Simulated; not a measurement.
# GaNi2Hf, PBE with spin-orbit coupling: a self-consistent calculation at fixed positions

Program: an electronic-structure code (development build), plane waves with its own PAW datasets. The cell matches entry 1523077 of the Crystallography Open Database, at 0.972 times its volume per atom.

## Input

Lengths are in Å, energies in eV and positions fractional. Keys for the starting density, mixing and convergence are left out.

```yaml
crystal:
  lattice:
    - [0.0, 2.99395, 2.99395]
    - [2.99395, 0.0, 2.99395]
    - [2.99395, 2.99395, 0.0]
  atoms:
    - { symbol: Ga, position: [0.0, 0.0, 0.0] }
    - { symbol: Ni, position: [0.25, 0.25, 0.25] }
    - { symbol: Ni, position: [0.75, 0.75, 0.75] }
    - { symbol: Hf, position: [0.5, 0.5, 0.5] }
kpoints:
  mp_grid: { grid: [5, 5, 5], shift: [0.0, 0.0, 0.0] }
magnetization:
  noncollinear: true
  spin_orbit: true
scf:
  occupations: { method: fermi_dirac, width: 0.0668 }
hamiltonian:
  pseudopotentials: { kind: paw_fr }
  xc: pbe
basis:
  ecutwfc: 420
```

## Result

- Free energy: -31205.2679 eV per cell, -7801.3170 eV per atom (its zero depends on the PAW datasets)
- Energy extrapolated to zero smearing: -31205.2436 eV per cell
- Valence electrons: 75
- k-points at the start of the run: 10
- Spin: spinor wavefunctions, with every site's spin moment under 0.01 μB

Electrons near each atom are the smooth valence density's integral over a sphere (radii in Å: Ga 1.40, Ni 1.38, Hf 1.40). The spheres may overlap, only waves up to 11 Å⁻¹ are summed, and the values aren't ionic charges.

| Atom | Electrons |
|---|---|
| Ga 1 | 12.50 |
| Ni 2 | 18.04 |
| Ni 3 | 18.04 |
| Hf 4 | 24.33 |

Long-wave Fourier components of the smooth valence density, as its integral over the cell times exp(-iG·r), in electrons:

| h k l | d, Å | Re | Im |
|---|---|---|---|
| 1 1 1 | 3.457 | -9.17 | 0.00 |
| 0 0 1 | 3.457 | -9.17 | 0.00 |
| 0 1 0 | 3.457 | -9.17 | 0.00 |
| 1 0 0 | 3.457 | -9.17 | 0.00 |
| 0 1 1 | 2.994 | -0.81 | 0.00 |
| 1 0 1 | 2.994 | -0.81 | 0.00 |
| 1 1 0 | 2.994 | -0.81 | 0.00 |
| 1 1 2 | 2.117 | 42.0 | 0.00 |
| 1 -1 0 | 2.117 | 42.0 | 0.00 |
| 0 1 -1 | 2.117 | 42.0 | 0.00 |
| 1 0 -1 | 2.117 | 42.0 | 0.00 |
| 1 2 1 | 2.117 | 42.0 | 0.00 |
| 2 1 1 | 2.117 | 42.0 | 0.00 |
| 0 2 1 | 1.805 | -4.28 | 0.00 |

This state isn't known to be the ground state.
